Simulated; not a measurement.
# NbNaS2, r2SCAN with spin-orbit coupling: a self-consistent calculation at fixed positions

Program: an electronic-structure code (development build), plane waves with its own PAW datasets. The cell is a known structure type with other elements put in, then strained and with its atoms displaced. It was generated, and needn't be a real material.

## Input

Lengths are in Å, energies in eV and positions fractional. Keys for the starting density, mixing and convergence are left out.

```yaml
crystal:
  lattice:
    - [1.74688, 3.069391, 0.001709]
    - [-1.785985, 3.091969, -0.023732]
    - [-1.722639, 1.013035, 6.915401]
  atoms:
    - { symbol: Nb, position: [0.018766, 0.957559, 0.99325], spin: 1, spin_axis: [-0.23931, 0.14073, 0.96069] }
    - { symbol: Na, position: [0.495716, 0.994169, 0.499674] }
    - { symbol: S, position: [0.288959, 0.430857, 0.820727] }
    - { symbol: S, position: [0.725761, 0.551642, 0.172625] }
kpoints:
  mp_grid: { grid: [6, 6, 3], shift: [0.5, 0.0, 0.5] }
magnetization:
  noncollinear: true
  spin_orbit: true
scf:
  occupations: { method: gaussian, width: 0.0116 }
hamiltonian:
  pseudopotentials: { kind: paw_fr }
  xc: r2scan
basis:
  ecutwfc: 500
```

## Result

- Free energy: -7861.6677 eV per cell, -1965.4169 eV per atom (its zero depends on the PAW datasets)
- Energy extrapolated to zero smearing: -7861.6676 eV per cell
- Valence electrons: 34
- k-points at the start of the run: 108
- Spin: spinor wavefunctions
- Total spin moment of the cell: about (0.0, 0.0, 0.0) μB

Electrons near each atom are the smooth valence density's integral over a sphere (radii in Å: Nb 1.40, Na 1.40, S 1.32). The spheres may overlap, only waves up to 11 Å⁻¹ are summed, and the values aren't ionic charges. The spin moments are the program's own, under a smooth weight round each atom that overlaps its neighbours', so an atom can show some of a neighbour's spin and they needn't add up to the total.

| Atom | Electrons | Spin moment (x, y, z), μB |
|---|---|---|
| Nb 1 | 11.78 | 0.00, 0.00, 0.01 |
| Na 2 | 8.20 | 0.00, 0.00, 0.00 |
| S 3 | 5.74 | 0.00, 0.00, 0.00 |
| S 4 | 5.70 | 0.00, 0.00, 0.00 |

Long-wave Fourier components of the smooth valence density, as the integral over the cell of the density times exp(-iG·r), in electrons:

| h k l | d, Å | Re | Im |
|---|---|---|---|
| 0 0 1 | 6.931 | 7.68 | 0.56 |
| 0 0 2 | 3.466 | 10.7 | 0.52 |
| 1 1 0 | 3.050 | -0.79 | 0.61 |
| 0 1 1 | 3.041 | -0.54 | 1.85 |
| 1 0 0 | 3.019 | -0.90 | -0.95 |
| 0 1 0 | 2.967 | 8.20 | 1.79 |
| 1 1 1 | 2.948 | 8.14 | 1.59 |
| 1 0 -1 | 2.918 | 8.17 | -0.58 |
| 1 1 -1 | 2.658 | 15.5 | 0.99 |
| 1 0 1 | 2.639 | 15.3 | -0.34 |
| 0 1 2 | 2.632 | 15.2 | 2.61 |
| 0 1 -1 | 2.495 | -3.59 | 0.94 |
| 1 1 2 | 2.467 | -3.32 | 0.72 |
| 1 0 -2 | 2.448 | -3.23 | -1.01 |

This state isn't known to be the ground state.
